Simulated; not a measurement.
# Se4ClIn2, PBE: a self-consistent calculation at fixed positions

Program: an electronic-structure code (development build), plane waves with its own PAW datasets. The cell is a known structure type with other elements put in, at an estimated volume. It was generated, and needn't be a real material.

## Input

Lengths are in Å, energies in eV and positions fractional. Keys for the starting density, mixing and convergence are left out.

```yaml
crystal:
  lattice:
    - [0.0, 5.750234, 0.0]
    - [5.750234, 0.0, 0.0]
    - [2.875117, 2.875117, -5.885909]
  atoms:
    - { symbol: Se, position: [0.367, 0.407, 0.726] }
    - { symbol: Se, position: [0.593, 0.093, 0.274] }
    - { symbol: Se, position: [0.907, 0.867, 0.726] }
    - { symbol: Se, position: [0.133, 0.633, 0.274] }
    - { symbol: Cl, position: [0.0, 0.0, 0.0] }
    - { symbol: In, position: [0.75, 0.25, 0.5] }
    - { symbol: In, position: [0.5, 0.5, 0.0] }
kpoints:
  mp_grid: { grid: [4, 4, 3], shift: [0.5, 0.5, 0.5] }
magnetization:
  spin_polarized: false
scf:
  occupations: { method: fermi_dirac }
  lower_state_search: "off"
hamiltonian:
  pseudopotentials: { kind: paw }
  xc: pbe
basis:
  ecutwfc: 420
```

## Result

- Free energy: -34151.3476 eV per cell, -4878.7639 eV per atom (its zero depends on the PAW datasets)
- Energy extrapolated to zero smearing: -34151.2388 eV per cell
- Valence electrons: 97
- k-points at the start of the run: 24
- Spin: not polarised

Electrons near each atom are the smooth valence density's integral over a sphere (radii in Å: Se 1.40, Cl 1.28, In 1.40). The spheres may overlap, only waves up to 11 Å⁻¹ are summed, and the values aren't ionic charges.

| Atom | Electrons |
|---|---|
| Se 1 | 14.95 |
| Se 2 | 14.95 |
| Se 3 | 14.95 |
| Se 4 | 14.95 |
| Cl 5 | 6.15 |
| In 6 | 11.56 |
| In 7 | 11.52 |

Long-wave Fourier components of the smooth valence density, as its integral over the cell times exp(-iG·r), in electrons:

| h k l | d, Å | Re | Im |
|---|---|---|---|
| 0 0 1 | 5.886 | -2.85 | 0.00 |
| 0 1 0 | 5.167 | -4.96 | -5.13 |
| 0 1 1 | 5.167 | -4.96 | 5.13 |
| 1 0 0 | 5.167 | -4.96 | 5.12 |
| 1 0 1 | 5.167 | -4.96 | -5.12 |
| 1 1 1 | 4.066 | 3.90 | 0.00 |
| 1 -1 0 | 4.066 | 3.89 | 0.00 |
| 1 1 0 | 3.345 | 20.5 | 45.2 |
| 1 1 2 | 3.345 | 20.5 | -45.2 |
| 1 -1 1 | 3.345 | 20.5 | 45.2 |
| 1 -1 -1 | 3.345 | 20.5 | -45.2 |
| 0 1 2 | 3.241 | -4.14 | -10.9 |
| 0 1 -1 | 3.241 | -4.14 | 10.9 |
| 1 0 2 | 3.241 | -4.14 | 10.9 |

This state isn't known to be the ground state.
